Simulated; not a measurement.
# I4Te4Cu4, PBE: a self-consistent calculation at fixed positions

Program: an electronic-structure code (development build), plane waves with its own PAW datasets. The cell is a crystal's, with a point defect. It was generated, and needn't be a real material.

## Input

Lengths are in Å, energies in eV and positions fractional. Keys for the starting density, mixing and convergence are left out.

```yaml
crystal:
  lattice:
    - [7.691089, -0.031481, 0.054867]
    - [-0.030137, 7.575896, -0.06847]
    - [-3.587648, -0.05143, 7.110778]
  atoms:
    - { symbol: I, position: [0.345225, 0.374467, 0.606045] }
    - { symbol: I, position: [0.623958, 0.899888, 0.87063] }
    - { symbol: Te, position: [0.652185, 0.594489, 0.379878] }
    - { symbol: I, position: [0.338779, 0.132537, 0.094515] }
    - { symbol: Cu, position: [0.812632, 0.368172, 0.059181] }
    - { symbol: Cu, position: [0.156162, 0.840844, 0.427884] }
    - { symbol: Cu, position: [0.154975, 0.640515, 0.887878] }
    - { symbol: Cu, position: [0.829122, 0.128546, 0.577563] }
    - { symbol: Te, position: [0.002517, 0.184237, 0.357178] }
    - { symbol: I, position: [0.966463, 0.666245, 0.136711] }
    - { symbol: Te, position: [0.947682, 0.826999, 0.581074] }
    - { symbol: Te, position: [0.055571, 0.284381, 0.932183] }
kpoints:
  mp_grid: { grid: [3, 3, 3], shift: [0.0, 0.0, 0.5] }
magnetization:
  spin_polarized: false
scf:
  occupations: { method: fermi_dirac }
  lower_state_search: "off"
hamiltonian:
  pseudopotentials: { kind: paw }
  xc: pbe
basis:
  ecutwfc: 420
```

## Result

- Free energy: -84465.8705 eV per cell, -7038.8225 eV per atom (its zero depends on the PAW datasets)
- Energy extrapolated to zero smearing: -84465.7313 eV per cell
- Valence electrons: 208
- k-points at the start of the run: 14
- Spin: not polarised

Electrons near each atom are the smooth valence density's integral over a sphere (radii in Å: I 1.40, Te 1.40, Cu 1.40). The spheres may overlap, only waves up to 11 Å⁻¹ are summed, and the values aren't ionic charges.

| Atom | Electrons |
|---|---|
| I 1 | 15.02 |
| I 2 | 15.03 |
| Te 3 | 13.99 |
| I 4 | 15.30 |
| Cu 5 | 18.37 |
| Cu 6 | 18.40 |
| Cu 7 | 18.06 |
| Cu 8 | 18.28 |
| Te 9 | 14.03 |
| I 10 | 15.16 |
| Te 11 | 14.19 |
| Te 12 | 14.36 |

Long-wave Fourier components of the smooth valence density, as its integral over the cell times exp(-iG·r), in electrons:

| h k l | d, Å | Re | Im |
|---|---|---|---|
| 0 1 0 | 7.575 | 0.23 | -3.46 |
| 0 0 1 | 7.135 | 0.68 | -1.87 |
| 1 0 0 | 6.891 | 55.5 | 2.22 |
| 1 0 -1 | 6.647 | -7.00 | 5.15 |
| 0 1 -1 | 5.242 | -20.0 | -16.5 |
| 0 1 1 | 5.147 | -24.4 | -4.24 |
| 1 -1 0 | 5.137 | -5.67 | -2.70 |
| 1 1 0 | 5.059 | 6.53 | 6.16 |
| 1 1 -1 | 5.001 | -13.9 | -12.6 |
| 1 -1 -1 | 4.991 | -6.40 | 2.69 |
| 1 0 1 | 4.125 | 1.53 | -11.2 |
| 1 0 -2 | 3.969 | 3.65 | 0.40 |
| 2 0 -1 | 3.842 | -4.32 | -1.60 |
| 0 2 0 | 3.787 | -34.9 | -4.84 |

This state isn't known to be the ground state.
